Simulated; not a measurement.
# O6F2Tl6C9BrNH4, PBE: a self-consistent calculation at fixed positions

Program: an electronic-structure code (development build), plane waves with its own PAW datasets. The cell is a stack of two films. It was generated, and needn't be a real material.

## Input

Lengths are in Å, energies in eV and positions fractional. Keys for the starting density, mixing and convergence are left out.

```yaml
crystal:
  lattice:
    - [6.376896, -0.037519, 0.046844]
    - [0.302024, 7.256486, -0.010614]
    - [0.063725, -0.015939, 8.786716]
  atoms:
    - { symbol: O, position: [0.626495, 0.899883, 0.07614] }
    - { symbol: O, position: [0.7994, 0.906601, 0.24813] }
    - { symbol: O, position: [0.719744, 0.160779, 0.157751] }
    - { symbol: O, position: [0.295967, 0.572143, 0.253425] }
    - { symbol: O, position: [0.124206, 0.577499, 0.074517] }
    - { symbol: O, position: [0.2133, 0.299863, 0.152658] }
    - { symbol: F, position: [0.252403, 0.984215, 0.425428] }
    - { symbol: F, position: [0.752644, 0.478782, 0.426177] }
    - { symbol: Tl, position: [0.948991, 0.192984, 0.387229] }
    - { symbol: Tl, position: [0.050104, 0.681676, 0.459303] }
    - { symbol: Tl, position: [0.708597, 0.551192, 0.1768] }
    - { symbol: Tl, position: [0.543868, 0.746414, 0.462938] }
    - { symbol: Tl, position: [0.465082, 0.27759, 0.382413] }
    - { symbol: Tl, position: [0.210582, 0.897567, 0.153767] }
    - { symbol: C, position: [0.712678, 0.980802, 0.152022] }
    - { symbol: C, position: [0.234394, 0.497291, 0.170581] }
    - { symbol: Br, position: [0.89249, 0.440663, 0.782944] }
    - { symbol: "N", position: [0.218866, 0.729742, 0.718752] }
    - { symbol: C, position: [0.696908, 0.251583, 0.761708] }
    - { symbol: C, position: [0.79289, 0.095003, 0.80785] }
    - { symbol: C, position: [0.513954, 0.289758, 0.686013] }
    - { symbol: H, position: [0.952904, 0.085413, 0.863476] }
    - { symbol: H, position: [0.475591, 0.407571, 0.657029] }
    - { symbol: C, position: [0.669358, 0.952501, 0.805354] }
    - { symbol: C, position: [0.392357, 0.152033, 0.678277] }
    - { symbol: H, position: [0.718645, 0.815123, 0.826485] }
    - { symbol: H, position: [0.233612, 0.185656, 0.649372] }
    - { symbol: C, position: [0.463961, 0.982191, 0.738414] }
    - { symbol: C, position: [0.326476, 0.851429, 0.729182] }
kpoints:
  mp_grid: { grid: [3, 3, 2], shift: [0.0, 0.5, 0.5] }
magnetization:
  spin_polarized: false
scf:
  occupations: { method: fermi_dirac, width: 0.019 }
  lower_state_search: "off"
hamiltonian:
  pseudopotentials: { kind: paw }
  xc: pbe
basis:
  ecutwfc: 420
```

## Result

- Free energy: -79156.6733 eV per cell, -2729.5405 eV per atom (its zero depends on the PAW datasets)
- Energy extrapolated to zero smearing: -79156.6733 eV per cell
- Valence electrons: 180
- k-points at the start of the run: 9
- Spin: not polarised

Electrons near each atom are the smooth valence density's integral over a sphere (radii in Å: O 0.95, F 0.96, Tl 1.40, C 1.06, Br 1.40, N 1.02, H 0.66). The spheres may overlap, only waves up to 11 Å⁻¹ are summed, and the values aren't ionic charges.

| Atom | Electrons |
|---|---|
| O 1 | 6.38 |
| O 2 | 6.24 |
| O 3 | 5.91 |
| O 4 | 6.54 |
| O 5 | 6.02 |
| O 6 | 5.69 |
| F 7 | 6.70 |
| F 8 | 6.76 |
| Tl 9 | 11.26 |
| Tl 10 | 11.24 |
| Tl 11 | 11.27 |
| Tl 12 | 11.27 |
| Tl 13 | 11.31 |
| Tl 14 | 11.23 |
| C 15 | 7.77 |
| C 16 | 7.25 |
| Br 17 | 6.23 |
| N 18 | 5.36 |
| C 19 | 4.69 |
| C 20 | 4.91 |
| C 21 | 5.18 |
| H 22 | 0.80 |
| H 23 | 1.13 |
| C 24 | 4.75 |
| C 25 | 4.92 |
| H 26 | 0.92 |
| H 27 | 0.90 |
| C 28 | 4.97 |
| C 29 | 5.24 |

Long-wave Fourier components of the smooth valence density, as its integral over the cell times exp(-iG·r), in electrons:

| h k l | d, Å | Re | Im |
|---|---|---|---|
| 0 0 1 | 8.786 | -20.7 | -42.1 |
| 0 1 0 | 7.258 | 3.72 | 5.33 |
| 1 0 0 | 6.372 | -8.44 | 3.76 |
| 0 1 -1 | 5.605 | 0.41 | -6.70 |
| 0 1 1 | 5.586 | 9.37 | 10.2 |
| 1 0 1 | 5.195 | 2.84 | -1.90 |
| 1 0 -1 | 5.123 | 6.02 | 11.3 |
| 1 1 0 | 4.876 | 3.75 | 1.42 |
| 1 -1 0 | 4.706 | -19.7 | -4.19 |
| 0 0 2 | 4.393 | -19.9 | -3.50 |
| 1 1 1 | 4.280 | -5.39 | 7.45 |
| 1 1 -1 | 4.247 | -6.24 | 16.2 |
| 1 -1 1 | 4.171 | 0.01 | -1.08 |
| 1 -1 -1 | 4.126 | -8.12 | 34.4 |

This state isn't known to be the ground state.
